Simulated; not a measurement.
# Ga2H2Ge2Ca2, PBE: a self-consistent calculation at fixed positions

Program: an electronic-structure code (development build), plane waves with its own PAW datasets. The cell is strained, with displaced atoms. It was generated, and needn't be a real material.

## Input

Lengths are in Å, energies in eV and positions fractional. Keys for the starting density, mixing and convergence are left out.

```yaml
crystal:
  lattice:
    - [6.129955, 3.626436, 0.027592]
    - [-2.022951, 3.591159, 0.031663]
    - [-0.002353, 0.040915, 4.796086]
  atoms:
    - { symbol: Ga, position: [0.296662, 0.997268, 0.532883] }
    - { symbol: Ga, position: [0.832597, 0.480614, 0.562629] }
    - { symbol: H, position: [0.34368, 0.047419, 0.928682] }
    - { symbol: H, position: [0.840332, 0.487337, 0.91326] }
    - { symbol: Ge, position: [0.187826, 0.516684, 0.436955] }
    - { symbol: Ge, position: [0.65112, 0.066918, 0.459583] }
    - { symbol: Ca, position: [0.982962, 0.997084, 0.977089] }
    - { symbol: Ca, position: [0.48537, 0.465282, 0.993576] }
kpoints:
  mp_grid: { grid: [3, 5, 4], shift: [0.5, 0.0, 0.0] }
magnetization:
  spin_polarized: false
scf:
  occupations: { method: fermi_dirac, width: 0.0567 }
  lower_state_search: "off"
hamiltonian:
  pseudopotentials: { kind: paw }
  xc: pbe
basis:
  ecutwfc: 420
```

## Result

- Free energy: -19823.3887 eV per cell, -2477.9236 eV per atom (its zero depends on the PAW datasets)
- Energy extrapolated to zero smearing: -19823.3871 eV per cell
- Valence electrons: 76
- k-points at the start of the run: 31
- Spin: not polarised

Electrons near each atom are the smooth valence density's integral over a sphere (radii in Å: Ga 1.40, H 0.66, Ge 1.40, Ca 1.40). The spheres may overlap, only waves up to 11 Å⁻¹ are summed, and the values aren't ionic charges.

| Atom | Electrons |
|---|---|
| Ga 1 | 12.36 |
| Ga 2 | 12.33 |
| H 3 | 0.65 |
| H 4 | 0.69 |
| Ge 5 | 13.29 |
| Ge 6 | 13.12 |
| Ca 7 | 8.41 |
| Ca 8 | 8.48 |

Long-wave Fourier components of the smooth valence density, as its integral over the cell times exp(-iG·r), in electrons:

| h k l | d, Å | Re | Im |
|---|---|---|---|
| 1 0 0 | 7.121 | -0.19 | -2.33 |
| 0 0 1 | 4.796 | -26.8 | 1.11 |
| 0 1 0 | 4.120 | -0.71 | -6.27 |
| 1 0 1 | 3.991 | -2.85 | 4.23 |
| 1 0 -1 | 3.964 | 3.64 | 0.06 |
| 1 1 0 | 3.599 | -0.35 | 3.72 |
| 2 0 0 | 3.560 | -12.5 | 0.38 |
| 1 -1 0 | 3.534 | -11.3 | -4.21 |
| 0 1 1 | 3.149 | -0.17 | 2.90 |
| 0 1 -1 | 3.102 | -0.07 | 1.96 |
| 1 1 1 | 2.903 | 30.8 | 0.23 |
| 2 0 1 | 2.869 | 20.9 | 7.05 |
| 1 -1 -1 | 2.858 | 20.2 | -0.68 |
| 1 1 -1 | 2.856 | 8.27 | -0.31 |

This state isn't known to be the ground state.
